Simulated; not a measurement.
# Te4In4Br4, r2SCAN with spin-orbit coupling: a self-consistent calculation at fixed positions

Program: an electronic-structure code (development build), plane waves with its own PAW datasets. The cell is strained, with displaced atoms. It was generated, and needn't be a real material.

## Input

Lengths are in Å, energies in eV and positions fractional. Keys for the starting density, mixing and convergence are left out.

```yaml
crystal:
  lattice:
    - [7.358231, -0.056517, -0.06947]
    - [-0.058263, 7.456803, -0.158962]
    - [3.417455, -0.181886, 7.392563]
  atoms:
    - { symbol: Te, position: [0.740223, 0.176809, 0.42625] }
    - { symbol: Te, position: [0.697106, 0.642002, 0.059096] }
    - { symbol: Te, position: [0.217141, 0.857382, 0.589497] }
    - { symbol: Te, position: [0.297042, 0.392029, 0.955894] }
    - { symbol: In, position: [0.85054, 0.283144, 0.111018] }
    - { symbol: In, position: [0.644503, 0.821493, 0.379751] }
    - { symbol: In, position: [0.131822, 0.677747, 0.849663] }
    - { symbol: In, position: [0.359593, 0.224532, 0.619223] }
    - { symbol: Br, position: [0.749256, 0.124686, 0.939903] }
    - { symbol: Br, position: [0.743484, 0.600558, 0.578362] }
    - { symbol: Br, position: [0.194185, 0.883865, 0.115282] }
    - { symbol: Br, position: [0.281611, 0.407016, 0.433324] }
kpoints:
  mp_grid: { grid: [3, 3, 3], shift: [0.0, 0.0, 0.0] }
magnetization:
  noncollinear: true
  spin_orbit: true
scf:
  occupations: { method: cold, width: 0.0188 }
hamiltonian:
  pseudopotentials: { kind: paw_fr }
  xc: r2scan
basis:
  ecutwfc: 500
```

## Result

- Free energy: -61505.1928 eV per cell, -5125.4327 eV per atom (its zero depends on the PAW datasets)
- Energy extrapolated to zero smearing: -61505.1928 eV per cell
- Valence electrons: 144
- k-points at the start of the run: 14
- Spin: spinor wavefunctions, with every site's spin moment under 0.01 μB

Electrons near each atom are the smooth valence density's integral over a sphere (radii in Å: Te 1.40, In 1.40, Br 1.40). The spheres may overlap, only waves up to 11 Å⁻¹ are summed, and the values aren't ionic charges.

| Atom | Electrons |
|---|---|
| Te 1 | 14.31 |
| Te 2 | 14.09 |
| Te 3 | 14.26 |
| Te 4 | 14.06 |
| In 5 | 11.79 |
| In 6 | 11.38 |
| In 7 | 11.53 |
| In 8 | 11.61 |
| Br 9 | 6.38 |
| Br 10 | 6.07 |
| Br 11 | 6.06 |
| Br 12 | 6.21 |

Long-wave Fourier components of the smooth valence density, as the integral over the cell of the density times exp(-iG·r), in electrons:

| h k l | d, Å | Re | Im |
|---|---|---|---|
| 0 1 0 | 7.451 | -6.58 | -1.26 |
| 0 0 1 | 7.420 | 0.30 | 0.39 |
| 1 0 0 | 6.708 | -5.86 | 1.49 |
| 1 0 1 | 6.471 | 48.1 | 5.03 |
| 0 1 -1 | 5.373 | -19.9 | 4.82 |
| 0 1 1 | 5.149 | -28.5 | -2.82 |
| 1 1 0 | 4.994 | 6.10 | 8.13 |
| 1 -1 0 | 4.977 | -3.85 | -0.98 |
| 1 -1 1 | 4.969 | 26.2 | 6.25 |
| 1 1 1 | 4.807 | -16.2 | -1.47 |
| 1 0 -1 | 4.192 | -20.5 | -1.27 |
| 1 0 2 | 4.021 | -14.3 | 3.09 |
| 0 2 0 | 3.726 | -33.3 | 2.58 |
| 0 0 2 | 3.710 | 37.2 | -4.74 |

This state isn't known to be the ground state.
